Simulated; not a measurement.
# S4Si4Zr4, PBE: a self-consistent calculation at fixed positions

Program: an electronic-structure code (development build), plane waves with its own PAW datasets. The cell is a slab in vacuum. It was generated, and needn't be a real material.

## Input

Lengths are in Å, energies in eV and positions fractional. Keys for the starting density, mixing and convergence are left out.

```yaml
crystal:
  lattice:
    - [3.62731, 0.0, 0.0]
    - [0.001664, 3.530347, 0.0]
    - [0.0, 0.0, 31.08614635]
  atoms:
    - { symbol: S, position: [0.03955, 0.504779, 0.43773062] }
    - { symbol: S, position: [0.092327, 0.531786, 0.69927001] }
    - { symbol: S, position: [0.543564, 0.987356, 0.37320372] }
    - { symbol: S, position: [0.614952, 0.02525, 0.63763251] }
    - { symbol: Si, position: [0.013091, 0.983907, 0.27356775] }
    - { symbol: Si, position: [0.043542, 0.020364, 0.53295384] }
    - { symbol: Si, position: [0.513173, 0.509679, 0.2734337] }
    - { symbol: Si, position: [0.583023, 0.524414, 0.53619347] }
    - { symbol: Zr, position: [0.991537, 0.522741, 0.34903548] }
    - { symbol: Zr, position: [0.086517, 0.519827, 0.60665105] }
    - { symbol: Zr, position: [0.552079, 0.057686, 0.46378483] }
    - { symbol: Zr, position: [0.605979, 0.039852, 0.7265663] }
kpoints:
  mp_grid: { grid: [5, 5, 1], shift: [0.5, 0.0, 0.0] }
magnetization:
  spin_polarized: false
scf:
  occupations: { method: fermi_dirac }
  lower_state_search: "off"
hamiltonian:
  pseudopotentials: { kind: paw }
  xc: pbe
efield:
  axis: 3
  dipole_correction: true
basis:
  ecutwfc: 420
```

## Result

- Free energy: -22897.0790 eV per cell, -1908.0899 eV per atom (its zero depends on the PAW datasets)
- Energy extrapolated to zero smearing: -22896.9426 eV per cell
- Valence electrons: 88
- k-points at the start of the run: 13
- Spin: not polarised

Electrons near each atom are the smooth valence density's integral over a sphere (radii in Å: S 1.32, Si 1.40, Zr 1.40). The spheres may overlap, only waves up to 11 Å⁻¹ are summed, and the values aren't ionic charges.

| Atom | Electrons |
|---|---|
| S 1 | 5.52 |
| S 2 | 5.45 |
| S 3 | 5.54 |
| S 4 | 5.44 |
| Si 5 | 3.30 |
| Si 6 | 3.56 |
| Si 7 | 3.28 |
| Si 8 | 3.57 |
| Zr 9 | 10.09 |
| Zr 10 | 10.01 |
| Zr 11 | 10.11 |
| Zr 12 | 9.95 |

Long-wave Fourier components of the smooth valence density, as its integral over the cell times exp(-iG·r), in electrons:

| h k l | d, Å | Re | Im |
|---|---|---|---|
| 0 0 1 | 31.086 | -53.9 | 4.34 |
| 0 0 2 | 15.543 | -3.71 | 1.12 |
| 0 0 3 | 10.362 | 20.1 | -8.65 |
| 0 0 4 | 7.771 | -1.59 | 6.13 |
| 0 0 5 | 6.217 | -6.21 | 1.50 |
| 0 0 6 | 5.181 | -3.20 | 1.14 |
| 0 0 7 | 4.441 | 3.31 | -14.5 |
| 0 0 8 | 3.886 | 8.06 | 21.0 |
| 1 0 0 | 3.627 | 1.44 | 4.28 |
| 1 0 1 | 3.603 | -2.52 | -5.45 |
| 1 0 -1 | 3.603 | -0.82 | 2.65 |
| 1 0 2 | 3.532 | -3.61 | -2.78 |
| 1 0 -2 | 3.532 | 1.69 | -1.52 |
| 0 1 0 | 3.530 | -0.65 | -1.50 |

This state isn't known to be the ground state.
